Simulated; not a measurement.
# Tl4O2, a composed functional: a self-consistent calculation at fixed positions

Program: an electronic-structure code (development build), plane waves with its own PAW datasets. The cell is strained, with displaced atoms. It was generated, and needn't be a real material.

## Input

Lengths are in Å, energies in eV and positions fractional. Keys for the starting density, mixing and convergence are left out.

```yaml
crystal:
  lattice:
    - [1.769381, 3.064368, 0.001108]
    - [-1.768822, 3.064046, -0.000446]
    - [0.005388, -2.041432, 12.674809]
  atoms:
    - { symbol: Tl, position: [0.281864, 0.295459, 0.872352] }
    - { symbol: Tl, position: [0.691679, 0.722599, 0.13083] }
    - { symbol: Tl, position: [0.13148, 0.13124, 0.371091] }
    - { symbol: Tl, position: [0.883347, 0.866888, 0.629869] }
    - { symbol: O, position: [0.417984, 0.406882, 0.248815] }
    - { symbol: O, position: [0.579998, 0.568714, 0.742761] }
kpoints:
  mp_grid: { grid: [6, 6, 2], shift: [0.5, 0.5, 0.0] }
magnetization:
  spin_polarized: false
scf:
  occupations: { method: fermi_dirac }
  lower_state_search: "off"
hamiltonian:
  pseudopotentials: { kind: paw }
  xc: { exchange: { b88: 0.34, rpw86: 0.66 }, correlation: lyp }
basis:
  ecutwfc: 420
```

## Result

- Free energy: -47136.7725 eV per cell, -7856.1287 eV per atom (its zero depends on the PAW datasets)
- Energy extrapolated to zero smearing: -47136.7709 eV per cell
- Valence electrons: 64
- k-points at the start of the run: 36
- Spin: not polarised

Electrons near each atom are the smooth valence density's integral over a sphere (radii in Å: Tl 1.40, O 0.95). The spheres may overlap, only waves up to 11 Å⁻¹ are summed, and the values aren't ionic charges.

| Atom | Electrons |
|---|---|
| Tl 1 | 11.19 |
| Tl 2 | 11.22 |
| Tl 3 | 11.21 |
| Tl 4 | 11.23 |
| O 5 | 5.55 |
| O 6 | 5.54 |

Long-wave Fourier components of the smooth valence density, as its integral over the cell times exp(-iG·r), in electrons:

| h k l | d, Å | Re | Im |
|---|---|---|---|
| 0 0 1 | 12.675 | -0.22 | -0.12 |
| 0 0 2 | 6.338 | -13.7 | -0.61 |
| 0 0 3 | 4.225 | 0.64 | 0.33 |
| 0 0 4 | 3.169 | -19.7 | 1.69 |
| 1 0 0 | 3.055 | -1.95 | -0.83 |
| 1 1 -1 | 3.054 | -0.76 | -0.98 |
| 0 1 0 | 3.054 | -1.71 | -0.37 |
| 1 1 0 | 3.025 | -7.98 | 0.10 |
| 0 1 -1 | 3.025 | -6.49 | 0.79 |
| 1 0 -1 | 3.025 | -7.51 | -1.24 |
| 1 0 1 | 2.917 | -10.9 | 1.02 |
| 1 1 -2 | 2.916 | -10.7 | 0.65 |
| 0 1 1 | 2.916 | -10.3 | -0.96 |
| 0 1 -2 | 2.843 | -15.1 | 0.53 |

This state isn't known to be the ground state.
